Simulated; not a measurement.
# C3POH5, a composed functional: a self-consistent calculation at fixed positions

Program: an electronic-structure code (development build), plane waves with its own PAW datasets. The system is an isolated atom, molecule or cluster in a periodic box.

## Input

Lengths are in Å, energies in eV and positions fractional. Keys for the starting density, mixing and convergence are left out.

```yaml
crystal:
  lattice:
    - [12.118162, 0.0, 0.0]
    - [0.0, 13.203351, 0.0]
    - [0.0, 0.0, 11.611638]
  atoms:
    - { symbol: C, position: [0.551583408, 0.474524863, 0.552626322] }
    - { symbol: P, position: [0.555421169, 0.35372749, 0.479589321] }
    - { symbol: O, position: [0.475103559, 0.341685536, 0.388523495] }
    - { symbol: C, position: [0.532836364, 0.552935216, 0.476938697] }
    - { symbol: C, position: [0.428569324, 0.599309608, 0.462758456] }
    - { symbol: H, position: [0.49060988, 0.470990852, 0.611476505] }
    - { symbol: H, position: [0.627716309, 0.485371135, 0.596390859] }
    - { symbol: H, position: [0.613639232, 0.591716726, 0.428436079] }
    - { symbol: H, position: [0.414399263, 0.658314464, 0.402048869] }
    - { symbol: H, position: [0.372283691, 0.564370062, 0.500281345] }
kpoints:
  mp_grid: { grid: [1, 1, 1], shift: [0.0, 0.0, 0.0] }
magnetization:
  spin_polarized: false
scf:
  occupations: { method: fixed }
  lower_state_search: "off"
hamiltonian:
  pseudopotentials: { kind: paw }
  xc:
    exchange: { pbe: { weight: 1.0, kappa: 1.163, mu: 0.201 } }
    correlation: pbe
basis:
  ecutwfc: 420
```

## Result

- Free energy: -2150.0023 eV per cell, -215.0002 eV per atom (its zero depends on the PAW datasets)
- Valence electrons: 28
- k-points at the start of the run: 1
- Spin: not polarised

Electrons near each atom are the smooth valence density's integral over a sphere (radii in Å: C 1.06, P 1.39, O 0.95, H 0.66). The spheres may overlap, only waves up to 11 Å⁻¹ are summed, and the values aren't ionic charges.

| Atom | Electrons |
|---|---|
| C 1 | 4.97 |
| P 2 | 6.30 |
| O 3 | 5.82 |
| C 4 | 4.54 |
| C 5 | 4.63 |
| H 6 | 0.97 |
| H 7 | 0.90 |
| H 8 | 0.72 |
| H 9 | 0.90 |
| H 10 | 1.10 |

Long-wave Fourier components of the smooth valence density, as its integral over the cell times exp(-iG·r), in electrons:

| h k l | d, Å | Re | Im |
|---|---|---|---|
| 0 1 0 | 13.203 | -20.8 | -4.38 |
| 1 0 0 | 12.118 | -25.1 | 0.99 |
| 0 0 1 | 11.612 | -24.4 | -4.57 |
| 1 1 0 | 8.928 | 20.3 | 3.26 |
| 1 -1 0 | 8.928 | 16.9 | -5.55 |
| 0 1 1 | 8.719 | 16.4 | 5.14 |
| 0 1 -1 | 8.719 | 20.4 | 1.08 |
| 1 0 1 | 8.384 | 20.4 | 3.29 |
| 1 0 -1 | 8.384 | 23.3 | -5.33 |
| 1 1 1 | 7.078 | -14.9 | -3.81 |
| 1 1 -1 | 7.078 | -21.3 | -0.39 |
| 1 -1 1 | 7.078 | -15.7 | 2.06 |
| 1 -1 -1 | 7.078 | -13.7 | 6.38 |
| 0 2 0 | 6.602 | 6.16 | 2.62 |

This state isn't known to be the ground state.
